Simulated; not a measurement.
# Cu3O7SmB2, PBE: a self-consistent calculation at fixed positions

Program: an electronic-structure code (development build), plane waves with its own PAW datasets. The cell is a slab in vacuum. It was generated, and needn't be a real material.

## Input

Lengths are in Å, energies in eV and positions fractional. Keys for the starting density, mixing and convergence are left out.

```yaml
crystal:
  lattice:
    - [7.755069, 0.0, 0.0]
    - [0.518444, 10.606556, 0.0]
    - [0.0, 0.0, 9.636502]
  atoms:
    - { symbol: Cu, position: [0.281269, 0.008274, 0.104011] }
    - { symbol: O, position: [0.813566, 0.011067, 0.118752] }
    - { symbol: Sm, position: [0.577427, 0.480687, 0.027679] }
    - { symbol: O, position: [0.110944, 0.364787, 0.029094] }
    - { symbol: O, position: [0.092017, 0.646156, 0.027668] }
    - { symbol: O, position: [0.773747, 0.364084, 0.131416] }
    - { symbol: O, position: [0.793542, 0.640292, 0.106006] }
    - { symbol: Cu, position: [0.270973, 0.343979, 0.129311] }
    - { symbol: Cu, position: [0.314155, 0.6463, 0.109673] }
    - { symbol: O, position: [0.286154, 0.15912, 0.11047] }
    - { symbol: O, position: [0.282892, 0.827301, 0.124197] }
    - { symbol: B, position: [0.566669, 0.198273, 0.051946] }
    - { symbol: B, position: [0.605103, 0.841681, 0.043698] }
kpoints:
  mp_grid: { grid: [3, 2, 1], shift: [0.5, 0.0, 0.0] }
magnetization:
  spin_polarized: false
scf:
  occupations: { method: fermi_dirac }
  lower_state_search: "off"
hamiltonian:
  pseudopotentials: { kind: paw }
  xc: pbe
basis:
  ecutwfc: 420
```

## Result

- Free energy: -32366.1279 eV per cell, -2489.7021 eV per atom (its zero depends on the PAW datasets)
- Energy extrapolated to zero smearing: -32365.4917 eV per cell
- Valence electrons: 121
- k-points at the start of the run: 4
- Spin: not polarised

Electrons near each atom are the smooth valence density's integral over a sphere (radii in Å: Cu 1.40, O 0.95, Sm 1.40, B 1.15). The spheres may overlap, only waves up to 11 Å⁻¹ are summed, and the values aren't ionic charges.

| Atom | Electrons |
|---|---|
| Cu 1 | 19.28 |
| O 2 | 5.15 |
| Sm 3 | 13.70 |
| O 4 | 5.54 |
| O 5 | 5.25 |
| O 6 | 5.35 |
| O 7 | 5.22 |
| Cu 8 | 19.42 |
| Cu 9 | 18.56 |
| O 10 | 5.67 |
| O 11 | 5.43 |
| B 12 | 1.83 |
| B 13 | 1.74 |

Long-wave Fourier components of the smooth valence density, as its integral over the cell times exp(-iG·r), in electrons:

| h k l | d, Å | Re | Im |
|---|---|---|---|
| 0 1 0 | 10.607 | -18.5 | -3.44 |
| 0 0 1 | 9.636 | 94.1 | -62.4 |
| 1 0 0 | 7.746 | -17.5 | -44.3 |
| 0 1 1 | 7.132 | -19.6 | 2.22 |
| 0 1 -1 | 7.132 | -13.6 | -5.18 |
| 1 1 0 | 6.406 | 3.92 | -6.50 |
| 1 -1 0 | 6.115 | 7.01 | -5.38 |
| 1 0 1 | 6.037 | -42.7 | -24.3 |
| 1 0 -1 | 6.037 | 14.7 | -40.8 |
| 1 1 1 | 5.335 | 0.32 | -5.62 |
| 1 1 -1 | 5.335 | 7.60 | -5.22 |
| 0 2 0 | 5.303 | 11.5 | 0.17 |
| 1 -1 1 | 5.163 | 4.44 | -8.45 |
| 1 -1 -1 | 5.163 | 6.45 | -2.20 |

This state isn't known to be the ground state.
